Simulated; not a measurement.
# Ba2CaPO6, r2SCANh: a self-consistent calculation at fixed positions

Program: an electronic-structure code (development build), plane waves with its own PAW datasets. The cell is a known structure type with other elements put in, then strained and with its atoms displaced. It was generated, and needn't be a real material.

## Input

Lengths are in Å, energies in eV and positions fractional. Keys for the starting density, mixing and convergence are left out.

```yaml
crystal:
  lattice:
    - [0.004142, 4.050258, 4.057385]
    - [4.063363, 0.006802, 4.054725]
    - [4.076439, 4.060674, -0.006274]
  atoms:
    - { symbol: Ba, position: [0.247225, 0.253888, 0.252474] }
    - { symbol: Ba, position: [0.759078, 0.742377, 0.751654] }
    - { symbol: Ca, position: [0.002119, 0.993045, 0.004985] }
    - { symbol: P, position: [0.501723, 0.503031, 0.492323] }
    - { symbol: O, position: [0.728411, 0.268896, 0.268518] }
    - { symbol: O, position: [0.275323, 0.730261, 0.265888] }
    - { symbol: O, position: [0.274651, 0.718218, 0.733099] }
    - { symbol: O, position: [0.73518, 0.265126, 0.726629] }
    - { symbol: O, position: [0.256689, 0.274955, 0.737452] }
    - { symbol: O, position: [0.727372, 0.727692, 0.267529] }
kpoints:
  mp_grid: { grid: [2, 2, 2], shift: [0, 0, 0] }
magnetization:
  spin_polarized: false
scf:
  occupations: { method: fermi_dirac }
hamiltonian:
  pseudopotentials: { kind: paw }
  xc: r2scanh
basis:
  ecutwfc: 500
```

## Result

The hybrid ran on the mesh above. Its free energy and density were then corrected to a 4×4×4 mesh, by adding the change that an r2SCAN run showed between the two meshes.

- Free energy: -17929.8076 eV per cell, -1792.9808 eV per atom (its zero depends on the PAW datasets)
- Valence electrons: 71
- k-points at the start of the run: 8
- Spin: not polarised

Electrons near each atom are the smooth valence density's integral over a sphere (radii in Å: Ba 1.40, Ca 1.40, P 1.39, O 0.95). The spheres may overlap, only waves up to 11 Å⁻¹ are summed, and the values aren't ionic charges.

| Atom | Electrons |
|---|---|
| Ba 1 | 7.39 |
| Ba 2 | 7.39 |
| Ca 3 | 8.97 |
| P 4 | 6.12 |
| O 5 | 5.70 |
| O 6 | 5.72 |
| O 7 | 5.70 |
| O 8 | 5.67 |
| O 9 | 5.67 |
| O 10 | 5.72 |

Long-wave Fourier components of the smooth valence density, as its integral over the cell times exp(-iG·r), in electrons:

| h k l | d, Å | Re | Im |
|---|---|---|---|
| 0 0 1 | 4.699 | 1.02 | -0.39 |
| 1 1 1 | 4.689 | 0.18 | -0.15 |
| 1 0 0 | 4.683 | 1.13 | -0.07 |
| 0 1 0 | 4.679 | -0.35 | 0.30 |
| 0 1 1 | 4.068 | 9.61 | -0.04 |
| 1 1 0 | 4.059 | 9.53 | -0.08 |
| 1 0 1 | 4.052 | 9.56 | 0.43 |
| 1 1 2 | 2.877 | 4.77 | -0.63 |
| 1 0 -1 | 2.877 | 4.67 | -1.06 |
| 1 2 1 | 2.870 | 4.94 | -0.37 |
| 0 1 -1 | 2.869 | 4.65 | 0.88 |
| 2 1 1 | 2.866 | 4.76 | -0.60 |
| 1 -1 0 | 2.865 | 4.79 | 0.84 |
| 0 1 2 | 2.456 | 5.58 | -0.14 |

This state isn't known to be the ground state.
